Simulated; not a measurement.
# V4O6, PBE: a self-consistent calculation at fixed positions

Program: an electronic-structure code (development build), plane waves with its own PAW datasets. The cell matches entry 1011066 of the Crystallography Open Database, at 1.000 times its volume per atom.

## Input

Lengths are in Å, energies in eV and positions fractional. Keys for the starting density, mixing and convergence are left out.

```yaml
crystal:
  lattice:
    - [5.46, 0.0, 0.0]
    - [3.22317, 4.40713, 0.0]
    - [3.22317, 1.63591, 4.09226]
  atoms:
    - { symbol: V, position: [0.1, 0.1, 0.1], spin: 2.0 }
    - { symbol: V, position: [0.4, 0.4, 0.4], spin: 2.0 }
    - { symbol: V, position: [0.9, 0.9, 0.9], spin: 2.0 }
    - { symbol: V, position: [0.6, 0.6, 0.6], spin: 2.0 }
    - { symbol: O, position: [0.7, 0.8, 0.25], spin: 0.0 }
    - { symbol: O, position: [0.25, 0.7, 0.8], spin: 0.0 }
    - { symbol: O, position: [0.8, 0.25, 0.7], spin: 0.0 }
    - { symbol: O, position: [0.3, 0.2, 0.75], spin: 0.0 }
    - { symbol: O, position: [0.75, 0.3, 0.2], spin: 0.0 }
    - { symbol: O, position: [0.2, 0.75, 0.3], spin: 0.0 }
kpoints:
  mp_grid: { grid: [5, 5, 5], shift: [0.5, 0.5, 0.5] }
magnetization:
  spin_polarized: true
scf:
  occupations: { method: fermi_dirac }
hamiltonian:
  pseudopotentials: { kind: paw }
  xc: pbe
total_charge: 1
basis:
  ecutwfc: 420
```

## Result

- Free energy: -15041.7173 eV per cell, -1504.1717 eV per atom (its zero depends on the PAW datasets)
- Energy extrapolated to zero smearing: -15041.6530 eV per cell
- Valence electrons: 87
- k-points at the start of the run: 63 (the crystal's symmetry wasn't imposed)
- Spin: collinear
- Total spin moment of the cell: about 0.0 μB

Electrons near each atom are the smooth valence density's integral over a sphere (radii in Å: V 1.40, O 0.95). The spheres may overlap, only waves up to 11 Å⁻¹ are summed, and the values aren't ionic charges. The spin moments are the program's own, from other spheres that don't overlap.

| Atom | Electrons | Spin moment, μB |
|---|---|---|
| V 1 | 17.61 | 0.32 |
| V 2 | 17.61 | 0.32 |
| V 3 | 17.61 | -0.32 |
| V 4 | 17.61 | -0.32 |
| O 5 | 6.55 | 0.03 |
| O 6 | 6.55 | 0.03 |
| O 7 | 6.55 | 0.03 |
| O 8 | 6.55 | -0.03 |
| O 9 | 6.55 | -0.03 |
| O 10 | 6.55 | -0.03 |

Long-wave Fourier components of the smooth valence density, as its integral over the cell times exp(-iG·r), in electrons:

| h k l | d, Å | Re | Im |
|---|---|---|---|
| 1 0 1 | 3.649 | 20.7 | 0.00 |
| 1 1 0 | 3.649 | 20.7 | 0.00 |
| 0 1 1 | 3.649 | 20.7 | 0.00 |
| 1 2 1 | 2.705 | -32.4 | 0.00 |
| 1 1 2 | 2.705 | -32.4 | 0.00 |
| 2 1 1 | 2.705 | -32.4 | 0.00 |
| 0 1 -1 | 2.471 | 20.5 | 0.00 |
| 1 -1 0 | 2.471 | 20.5 | 0.00 |
| 1 0 -1 | 2.471 | 20.5 | 0.00 |
| 2 2 2 | 2.328 | -44.1 | 0.00 |
| 1 2 0 | 2.183 | -8.35 | 0.00 |
| 1 0 2 | 2.183 | 8.35 | 0.00 |
| 0 2 1 | 2.183 | 8.35 | 0.00 |
| 0 1 2 | 2.183 | -8.35 | 0.00 |

This state isn't known to be the ground state.
